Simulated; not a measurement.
# K2Br2F2, a composed functional: a self-consistent calculation at fixed positions

Program: an electronic-structure code (development build), plane waves with its own PAW datasets. The cell is a known structure type with other elements put in, at an estimated volume. It was generated, and needn't be a real material.

## Input

Lengths are in Å, energies in eV and positions fractional. Keys for the starting density, mixing and convergence are left out.

```yaml
crystal:
  lattice:
    - [4.452797, 0.0, 0.0]
    - [0.0, 4.452797, 0.0]
    - [0.0, 0.0, 7.349881]
  atoms:
    - { symbol: K, position: [0.25, 0.25, 0.1911] }
    - { symbol: K, position: [0.75, 0.75, 0.8089] }
    - { symbol: Br, position: [0.25, 0.25, 0.6497] }
    - { symbol: Br, position: [0.75, 0.75, 0.3503] }
    - { symbol: F, position: [0.75, 0.25, 0.0] }
    - { symbol: F, position: [0.25, 0.75, 0.0] }
kpoints:
  mp_grid: { grid: [4, 4, 3], shift: [0.5, 0.5, 0.0] }
magnetization:
  spin_polarized: false
scf:
  occupations: { method: cold, width: 0.2036 }
  lower_state_search: "off"
hamiltonian:
  pseudopotentials: { kind: paw }
  xc: { exchange: { slater: 0.68, pbe: 0.32 }, correlation: pbe }
basis:
  ecutwfc: 420
```

## Result

- Free energy: -9968.3408 eV per cell, -1661.3901 eV per atom (its zero depends on the PAW datasets)
- Energy extrapolated to zero smearing: -9968.3502 eV per cell
- Valence electrons: 46
- k-points at the start of the run: 6
- Spin: not polarised

Electrons near each atom are the smooth valence density's integral over a sphere (radii in Å: K 1.40, Br 1.40, F 0.96). The spheres may overlap, only waves up to 11 Å⁻¹ are summed, and the values aren't ionic charges.

| Atom | Electrons |
|---|---|
| K 1 | 7.86 |
| K 2 | 7.86 |
| Br 3 | 5.78 |
| Br 4 | 5.78 |
| F 5 | 6.54 |
| F 6 | 6.54 |

Long-wave Fourier components of the smooth valence density, as its integral over the cell times exp(-iG·r), in electrons:

| h k l | d, Å | Re | Im |
|---|---|---|---|
| 0 0 1 | 7.350 | 12.3 | 0.00 |
| 0 1 1 | 3.808 | -4.93 | 0.00 |
| 0 1 -1 | 3.808 | 4.93 | 0.00 |
| 1 0 1 | 3.808 | -4.93 | 0.00 |
| 1 0 -1 | 3.808 | 4.93 | 0.00 |
| 0 0 2 | 3.675 | 1.05 | 0.00 |
| 1 1 0 | 3.149 | -5.31 | 0.00 |
| 1 -1 0 | 3.149 | 5.31 | 0.00 |
| 1 1 1 | 2.894 | 10.2 | 0.00 |
| 1 1 -1 | 2.894 | 10.2 | 0.00 |
| 1 -1 1 | 2.894 | -10.2 | 0.00 |
| 1 -1 -1 | 2.894 | -10.2 | 0.00 |
| 0 1 2 | 2.834 | -11.2 | 0.00 |
| 0 1 -2 | 2.834 | 11.2 | 0.00 |

This state isn't known to be the ground state.
